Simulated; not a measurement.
# Sb2Tm5Fe, PBE: a self-consistent calculation at fixed positions

Program: an electronic-structure code (development build), plane waves with its own PAW datasets. The cell is a crystal's, with a point defect. It was generated, and needn't be a real material.

## Input

Lengths are in Å, energies in eV and positions fractional. Keys for the starting density, mixing and convergence are left out.

```yaml
crystal:
  lattice:
    - [7.956653, -0.041828, -0.010572]
    - [-4.014551, 6.85229, 0.011078]
    - [-0.005439, 0.003441, 4.06071]
  atoms:
    - { symbol: Sb, position: [0.33924, 0.670226, 0.01579] }
    - { symbol: Sb, position: [0.662026, 0.325856, 0.988445] }
    - { symbol: Tm, position: [0.236627, 0.988708, 0.012055] }
    - { symbol: Tm, position: [0.753332, 0.748952, 0.987789] }
    - { symbol: Tm, position: [0.595889, 0.015384, 0.506851] }
    - { symbol: Tm, position: [0.404965, 0.40401, 0.522357] }
    - { symbol: Tm, position: [0.990456, 0.585183, 0.499418] }
    - { symbol: Fe, position: [0.009346, 0.997052, 0.513339] }
kpoints:
  mp_grid: { grid: [3, 3, 5], shift: [0.0, 0.0, 0.0] }
magnetization:
  spin_polarized: false
scf:
  occupations: { method: fermi_dirac }
  lower_state_search: "off"
hamiltonian:
  pseudopotentials: { kind: paw }
  xc: pbe
basis:
  ecutwfc: 420
```

## Result

- Free energy: -82008.8273 eV per cell, -10251.1034 eV per atom (its zero depends on the PAW datasets)
- Energy extrapolated to zero smearing: -82007.8971 eV per cell
- Valence electrons: 161
- k-points at the start of the run: 23
- Spin: not polarised

Electrons near each atom are the smooth valence density's integral over a sphere (radii in Å: Sb 1.40, Tm 1.40, Fe 1.40). The spheres may overlap, only waves up to 11 Å⁻¹ are summed, and the values aren't ionic charges.

| Atom | Electrons |
|---|---|
| Sb 1 | 13.36 |
| Sb 2 | 13.39 |
| Tm 3 | 20.99 |
| Tm 4 | 20.97 |
| Tm 5 | 20.87 |
| Tm 6 | 20.86 |
| Tm 7 | 20.85 |
| Fe 8 | 15.44 |

Long-wave Fourier components of the smooth valence density, as its integral over the cell times exp(-iG·r), in electrons:

| h k l | d, Å | Re | Im |
|---|---|---|---|
| 1 -1 0 | 6.907 | 8.06 | -24.3 |
| 1 0 0 | 6.844 | -10.7 | 0.59 |
| 0 1 0 | 6.831 | 8.79 | 19.4 |
| 0 0 1 | 4.061 | -9.22 | 4.12 |
| 2 -1 0 | 3.978 | -3.48 | -23.2 |
| 1 -2 0 | 3.970 | 9.48 | -4.25 |
| 1 1 0 | 3.934 | -3.69 | 18.7 |
| 1 -1 -1 | 3.505 | 7.01 | -19.1 |
| 1 -1 1 | 3.496 | 6.94 | -10.6 |
| 1 0 -1 | 3.494 | -6.98 | 1.21 |
| 0 1 1 | 3.493 | 8.42 | 18.9 |
| 1 0 1 | 3.490 | -13.1 | -1.89 |
| 0 1 -1 | 3.488 | 4.92 | 21.5 |
| 2 -2 0 | 3.454 | 34.5 | -1.86 |

This state isn't known to be the ground state.
